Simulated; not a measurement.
# Ni2Hg2, r2SCAN: a self-consistent calculation at fixed positions

Program: an electronic-structure code (development build), plane waves with its own PAW datasets. The cell matches entry 7221237 of the Crystallography Open Database, at 1.009 times its volume per atom.

## Input

Lengths are in Å, energies in eV and positions fractional. Keys for the starting density, mixing and convergence are left out.

```yaml
crystal:
  lattice:
    - [4.23303, 0.0, 0.0]
    - [0.0, 4.23303, 0.0]
    - [0.0, 0.0, 3.149695]
  atoms:
    - { symbol: Ni, position: [0.0, 0.5, 0.5] }
    - { symbol: Ni, position: [0.5, 0.0, 0.5] }
    - { symbol: Hg, position: [0.0, 0.0, 0.0] }
    - { symbol: Hg, position: [0.5, 0.5, 0.0] }
kpoints:
  mp_grid: { grid: [4, 4, 6], shift: [0.0, 0.0, 0.5] }
magnetization:
  spin_polarized: false
scf:
  occupations: { method: fermi_dirac }
  lower_state_search: "off"
hamiltonian:
  pseudopotentials: { kind: paw }
  xc: r2scan
basis:
  ecutwfc: 500
```

## Result

- Free energy: -39345.2561 eV per cell, -9836.3140 eV per atom (its zero depends on the PAW datasets)
- Energy extrapolated to zero smearing: -39345.2264 eV per cell
- Valence electrons: 76
- k-points at the start of the run: 18
- Spin: not polarised

Electrons near each atom are the smooth valence density's integral over a sphere (radii in Å: Ni 1.38, Hg 1.40). The spheres may overlap, only waves up to 11 Å⁻¹ are summed, and the values aren't ionic charges.

| Atom | Electrons |
|---|---|
| Ni 1 | 17.77 |
| Ni 2 | 17.77 |
| Hg 3 | 18.91 |
| Hg 4 | 18.91 |

Long-wave Fourier components of the smooth valence density, as its integral over the cell times exp(-iG·r), in electrons:

| h k l | d, Å | Re | Im |
|---|---|---|---|
| 0 0 1 | 3.150 | -1.98 | 0.00 |
| 1 1 0 | 2.993 | -2.37 | 0.00 |
| 1 -1 0 | 2.993 | -2.37 | 0.00 |
| 1 1 1 | 2.170 | 39.9 | 0.00 |
| 1 1 -1 | 2.170 | 39.9 | 0.00 |
| 1 -1 1 | 2.170 | 39.9 | 0.00 |
| 1 -1 -1 | 2.170 | 39.9 | 0.00 |
| 0 2 0 | 2.116 | 38.9 | 0.00 |
| 2 0 0 | 2.116 | 38.9 | 0.00 |
| 0 2 1 | 1.757 | -6.46 | 0.00 |
| 0 2 -1 | 1.757 | -6.46 | 0.00 |
| 2 0 1 | 1.757 | -6.46 | 0.00 |
| 2 0 -1 | 1.757 | -6.46 | 0.00 |
| 0 0 2 | 1.575 | 26.4 | 0.00 |

This state isn't known to be the ground state.
